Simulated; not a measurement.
# Ru2Fe2O8, PBE +U: a self-consistent calculation at fixed positions

Program: an electronic-structure code (development build), plane waves with its own PAW datasets. The cell is a known structure type with other elements put in, at an estimated volume. It was generated, and needn't be a real material.

## Input

Lengths are in Å, energies in eV and positions fractional. Keys for the starting density, mixing and convergence are left out.

```yaml
crystal:
  lattice:
    - [4.75405252, 0.0, 0.0]
    - [0.0, 5.57533528, 0.0]
    - [-0.24235595, 0.0, 5.02352339]
  atoms:
    - { symbol: Ru, position: [0.0, 0.16966, 0.25], spin: 2.0 }
    - { symbol: Ru, position: [0.0, 0.83034, 0.75], spin: 2.0 }
    - { symbol: Fe, position: [0.5, 0.6811, 0.25], spin: 4.0 }
    - { symbol: Fe, position: [0.5, 0.3189, 0.75], spin: -4.0 }
    - { symbol: O, position: [0.2078, 0.1056, 0.9375] }
    - { symbol: O, position: [0.7922, 0.1056, 0.5625] }
    - { symbol: O, position: [0.7922, 0.8944, 0.0625] }
    - { symbol: O, position: [0.2078, 0.8944, 0.4375] }
    - { symbol: O, position: [0.2595, 0.3712, 0.3881] }
    - { symbol: O, position: [0.7405, 0.3712, 0.1119] }
    - { symbol: O, position: [0.7405, 0.6288, 0.6119] }
    - { symbol: O, position: [0.2595, 0.6288, 0.8881] }
kpoints:
  mp_grid: { grid: [4, 3, 4], shift: [0.0, 0.0, 0.5] }
magnetization:
  spin_polarized: true
scf:
  occupations: { method: fermi_dirac }
hamiltonian:
  pseudopotentials: { kind: paw }
  xc: pbe
  hubbard:
    projectors: all-electron-ortho-atomic
    sites: [{ species: Ru, l: d, u_eff: 3.97 }]
basis:
  ecutwfc: 420
```

## Result

- Free energy: -25241.7111 eV per cell, -2103.4759 eV per atom (its zero depends on the PAW datasets)
- Energy extrapolated to zero smearing: -25241.6731 eV per cell
- Valence electrons: 112
- k-points at the start of the run: 16
- Spin: collinear
- Total spin moment of the cell: about -4.0 μB

Electrons near each atom are the smooth valence density's integral over a sphere (radii in Å: Ru 1.40, Fe 1.40, O 0.95). The spheres may overlap, only waves up to 11 Å⁻¹ are summed, and the values aren't ionic charges. The spin moments are the program's own, from other spheres that don't overlap.

| Atom | Electrons | Spin moment, μB |
|---|---|---|
| Ru 1 | 16.37 | 1.12 |
| Ru 2 | 16.37 | 1.12 |
| Fe 3 | 15.20 | -3.59 |
| Fe 4 | 15.20 | -3.59 |
| O 5 | 5.71 | -0.01 |
| O 6 | 5.71 | -0.01 |
| O 7 | 5.71 | -0.01 |
| O 8 | 5.71 | -0.01 |
| O 9 | 5.71 | 0.05 |
| O 10 | 5.71 | 0.05 |
| O 11 | 5.71 | 0.05 |
| O 12 | 5.71 | 0.05 |

Long-wave Fourier components of the smooth valence density, as its integral over the cell times exp(-iG·r), in electrons:

| h k l | d, Å | Re | Im |
|---|---|---|---|
| 0 1 0 | 5.575 | 3.27 | 0.00 |
| 1 0 0 | 4.748 | 2.48 | 0.00 |
| 0 1 1 | 3.732 | -1.41 | 0.00 |
| 0 1 -1 | 3.732 | 1.41 | 0.00 |
| 1 1 0 | 3.615 | 25.5 | 0.00 |
| 1 -1 0 | 3.615 | 25.5 | 0.00 |
| 1 1 -1 | 2.987 | 35.0 | 0.00 |
| 1 -1 -1 | 2.987 | -35.0 | 0.00 |
| 1 1 1 | 2.885 | -34.1 | 0.00 |
| 1 -1 1 | 2.885 | 34.1 | 0.00 |
| 0 2 0 | 2.788 | -20.0 | 0.00 |
| 0 0 2 | 2.512 | -22.3 | 0.00 |
| 0 2 1 | 2.438 | -12.6 | 0.00 |
| 0 2 -1 | 2.438 | 12.6 | 0.00 |

This state isn't known to be the ground state.
